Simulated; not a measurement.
# Cu2Y2Ge2, a composed functional: a self-consistent calculation at fixed positions

Program: an electronic-structure code (development build), plane waves with its own PAW datasets. The cell is a known structure type with other elements put in, then strained and with its atoms displaced. It was generated, and needn't be a real material.

## Input

Lengths are in Å, energies in eV and positions fractional. Keys for the starting density, mixing and convergence are left out.

```yaml
crystal:
  lattice:
    - [4.281036, 0.005215, 0.004328]
    - [-2.136002, 3.734683, -0.003024]
    - [0.007773, -0.001783, 7.73559]
  atoms:
    - { symbol: Cu, position: [0.344196, 0.694593, 0.268128], spin: 1.0 }
    - { symbol: Cu, position: [0.66163, 0.343977, 0.783756], spin: -1.0 }
    - { symbol: "Y", position: [0.023671, 0.003272, 0.987899], spin: 0.0 }
    - { symbol: "Y", position: [0.971941, 0.98554, 0.523372], spin: 0.0 }
    - { symbol: Ge, position: [0.329022, 0.694289, 0.751691], spin: 0.0 }
    - { symbol: Ge, position: [0.633996, 0.289256, 0.228967], spin: 0.0 }
kpoints:
  mp_grid: { grid: [3, 3, 1], shift: [0, 0, 0] }
magnetization:
  spin_polarized: true
scf:
  occupations: { method: fermi_dirac }
hamiltonian:
  pseudopotentials: { kind: paw }
  xc:
    exchange: hjs_pbesol
    correlation: pbesol
    exx: { coeff: 0.331, omega: 0.221 }
basis:
  ecutwfc: 420
```

## Result

The hybrid ran on the mesh above. Its free energy and density were then corrected to a 5×5×3 mesh, by adding the change that a PBEsol run showed between the two meshes.

- Free energy: -29383.4020 eV per cell, -4897.2337 eV per atom (its zero depends on the PAW datasets)
- Valence electrons: 88
- k-points at the start of the run: 5
- Spin: collinear
- Total spin moment of the cell: about -0.7 μB

Electrons near each atom are the smooth valence density's integral over a sphere (radii in Å: Cu 1.40, Y 1.40, Ge 1.40). The spheres may overlap, only waves up to 11 Å⁻¹ are summed, and the values aren't ionic charges. The spin moments are the program's own, from other spheres that don't overlap.

| Atom | Electrons | Spin moment, μB |
|---|---|---|
| Cu 1 | 18.63 | -0.03 |
| Cu 2 | 18.72 | -0.04 |
| Y 3 | 8.79 | -0.10 |
| Y 4 | 8.71 | -0.12 |
| Ge 5 | 13.16 | 0.00 |
| Ge 6 | 13.05 | 0.01 |

Long-wave Fourier components of the smooth valence density, as the integral over the cell of the density times exp(-iG·r), in electrons:

| h k l | d, Å | Re | Im |
|---|---|---|---|
| 0 0 1 | 7.736 | 3.73 | 1.93 |
| 0 0 2 | 3.868 | -39.1 | 6.68 |
| 0 1 0 | 3.737 | -7.79 | 1.91 |
| 1 0 0 | 3.719 | -17.0 | -0.99 |
| 1 -1 0 | 3.711 | -16.5 | -2.78 |
| 0 1 -1 | 3.366 | -8.52 | -3.32 |
| 0 1 1 | 3.365 | 5.55 | -9.14 |
| 1 0 1 | 3.354 | -10.3 | 7.01 |
| 1 0 -1 | 3.350 | 7.15 | -0.53 |
| 1 -1 1 | 3.349 | 8.65 | -3.67 |
| 1 -1 -1 | 3.343 | -10.8 | -9.64 |
| 0 1 -2 | 2.688 | 26.1 | 2.37 |
| 0 1 2 | 2.687 | 25.1 | -6.30 |
| 1 0 2 | 2.683 | 32.9 | -1.82 |

This state isn't known to be the ground state. The atoms' spin moments are those before the correction to the finer mesh.
